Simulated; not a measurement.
# Bi2CaC2O8, r2SCAN: a self-consistent calculation at fixed positions

Program: an electronic-structure code (development build), plane waves with its own PAW datasets. The cell is strained, with displaced atoms. It was generated, and needn't be a real material.

## Input

Lengths are in Å, energies in eV and positions fractional. Keys for the starting density, mixing and convergence are left out.

```yaml
crystal:
  lattice:
    - [-0.011864, 3.888198, 0.021686]
    - [3.895197, -0.011859, 0.052644]
    - [1.790094, 1.875752, -10.840633]
  atoms:
    - { symbol: Bi, position: [0.679537, 0.684883, 0.623377] }
    - { symbol: Bi, position: [0.308476, 0.298011, 0.384048] }
    - { symbol: Ca, position: [0.499628, 0.473666, 0.001103] }
    - { symbol: C, position: [0.907746, 0.930428, 0.187742] }
    - { symbol: C, position: [0.088667, 0.102008, 0.815096] }
    - { symbol: O, position: [0.255085, 0.75374, 0.489299] }
    - { symbol: O, position: [0.747197, 0.246136, 0.511624] }
    - { symbol: O, position: [0.635525, 0.937296, 0.128712] }
    - { symbol: O, position: [0.225862, 0.954798, 0.116316] }
    - { symbol: O, position: [0.362499, 0.072702, 0.870038] }
    - { symbol: O, position: [0.758823, 0.076352, 0.872921] }
    - { symbol: O, position: [0.835711, 0.840903, 0.293427] }
    - { symbol: O, position: [0.154411, 0.138597, 0.698944] }
kpoints:
  mp_grid: { grid: [5, 5, 2], shift: [0.5, 0.0, 0.0] }
magnetization:
  spin_polarized: false
scf:
  occupations: { method: cold, width: 0.0622 }
  lower_state_search: "off"
hamiltonian:
  pseudopotentials: { kind: paw }
  xc: r2scan
basis:
  ecutwfc: 500
```

## Result

- Free energy: -31685.7133 eV per cell, -2437.3626 eV per atom (its zero depends on the PAW datasets)
- Energy extrapolated to zero smearing: -31685.7130 eV per cell
- Valence electrons: 96
- k-points at the start of the run: 26
- Spin: not polarised

Electrons near each atom are the smooth valence density's integral over a sphere (radii in Å: Bi 1.40, Ca 1.40, C 1.06, O 0.95). The spheres may overlap, only waves up to 11 Å⁻¹ are summed, and the values aren't ionic charges.

| Atom | Electrons |
|---|---|
| Bi 1 | 12.56 |
| Bi 2 | 12.60 |
| Ca 3 | 8.42 |
| C 4 | 6.14 |
| C 5 | 5.82 |
| O 6 | 5.67 |
| O 7 | 5.66 |
| O 8 | 6.00 |
| O 9 | 5.95 |
| O 10 | 6.06 |
| O 11 | 6.02 |
| O 12 | 6.15 |
| O 13 | 5.99 |

Long-wave Fourier components of the smooth valence density, as its integral over the cell times exp(-iG·r), in electrons:

| h k l | d, Å | Re | Im |
|---|---|---|---|
| 0 0 1 | 10.874 | -6.87 | 0.66 |
| 0 0 2 | 5.437 | 6.88 | -0.63 |
| 0 1 0 | 3.852 | 16.0 | -2.73 |
| 1 0 0 | 3.835 | -10.3 | -0.08 |
| 1 0 1 | 3.820 | -8.09 | -0.13 |
| 0 1 1 | 3.815 | 15.4 | -2.10 |
| 0 0 3 | 3.625 | -2.29 | -0.97 |
| 0 1 -1 | 3.470 | 6.34 | -0.81 |
| 1 0 -1 | 3.443 | -1.37 | 0.90 |
| 1 0 2 | 3.410 | -0.79 | -1.72 |
| 0 1 2 | 3.392 | 6.34 | -1.96 |
| 0 1 -2 | 2.942 | -29.5 | -1.49 |
| 1 0 -2 | 2.915 | -22.4 | -1.59 |
| 1 0 3 | 2.882 | -24.5 | -0.35 |

This state isn't known to be the ground state.
